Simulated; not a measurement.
# SrCd2Sb2, HSE06 with spin-orbit coupling: a self-consistent calculation at fixed positions

Program: an electronic-structure code (development build), plane waves with its own PAW datasets. The cell is strained, with displaced atoms. It was generated, and needn't be a real material.

## Input

Lengths are in Å, energies in eV and positions fractional. Keys for the starting density, mixing and convergence are left out.

```yaml
crystal:
  lattice:
    - [2.385409, 4.082976, 0.063607]
    - [-2.395576, 4.088846, 0.017268]
    - [0.076973, 0.077561, 8.312341]
  atoms:
    - { symbol: Sr, position: [0.062392, 0.999784, 0.993868] }
    - { symbol: Cd, position: [0.216319, 0.33295, 0.634397] }
    - { symbol: Cd, position: [0.729744, 0.653632, 0.385254] }
    - { symbol: Sb, position: [0.357342, 0.368895, 0.257718] }
    - { symbol: Sb, position: [0.683692, 0.765071, 0.73661] }
kpoints:
  mp_grid: { grid: [3, 3, 1], shift: [0, 0, 0] }
magnetization:
  noncollinear: true
  spin_orbit: true
scf:
  occupations: { method: fermi_dirac }
hamiltonian:
  pseudopotentials: { kind: paw_fr }
  xc: hse06
basis:
  ecutwfc: 420
```

## Result

The hybrid ran on the mesh above. Its free energy and density were then corrected to a 5×4×2 mesh, by adding the change that a PBE run showed between the two meshes.

- Free energy: -33035.6917 eV per cell, -6607.1383 eV per atom (its zero depends on the PAW datasets)
- Valence electrons: 80
- k-points at the start of the run: 5
- Spin: spinor wavefunctions, with every site's spin moment under 0.01 μB

Electrons near each atom are the smooth valence density's integral over a sphere (radii in Å: Sr 1.40, Cd 1.40, Sb 1.40). The spheres may overlap, only waves up to 11 Å⁻¹ are summed, and the values aren't ionic charges.

| Atom | Electrons |
|---|---|
| Sr 1 | 7.95 |
| Cd 2 | 18.82 |
| Cd 3 | 18.68 |
| Sb 4 | 13.18 |
| Sb 5 | 13.35 |

Long-wave Fourier components of the smooth valence density, as its integral over the cell times exp(-iG·r), in electrons:

| h k l | d, Å | Re | Im |
|---|---|---|---|
| 0 0 1 | 8.310 | -19.8 | 1.88 |
| 0 0 2 | 4.155 | -15.9 | -0.27 |
| 0 1 0 | 4.131 | -17.3 | 2.33 |
| 1 0 0 | 4.121 | -4.47 | -0.61 |
| 1 1 0 | 4.085 | -33.2 | -0.63 |
| 1 0 1 | 3.731 | 8.59 | 2.08 |
| 0 1 -1 | 3.709 | 17.4 | -9.46 |
| 1 1 1 | 3.695 | 27.6 | -9.19 |
| 0 1 1 | 3.689 | 17.4 | 7.22 |
| 1 0 -1 | 3.654 | 1.73 | -10.1 |
| 1 1 -1 | 3.639 | 20.5 | 13.5 |
| 1 0 2 | 2.965 | -11.3 | -3.70 |
| 1 1 2 | 2.942 | 25.5 | -4.79 |
| 0 1 -2 | 2.939 | 29.6 | 1.79 |

This state isn't known to be the ground state.
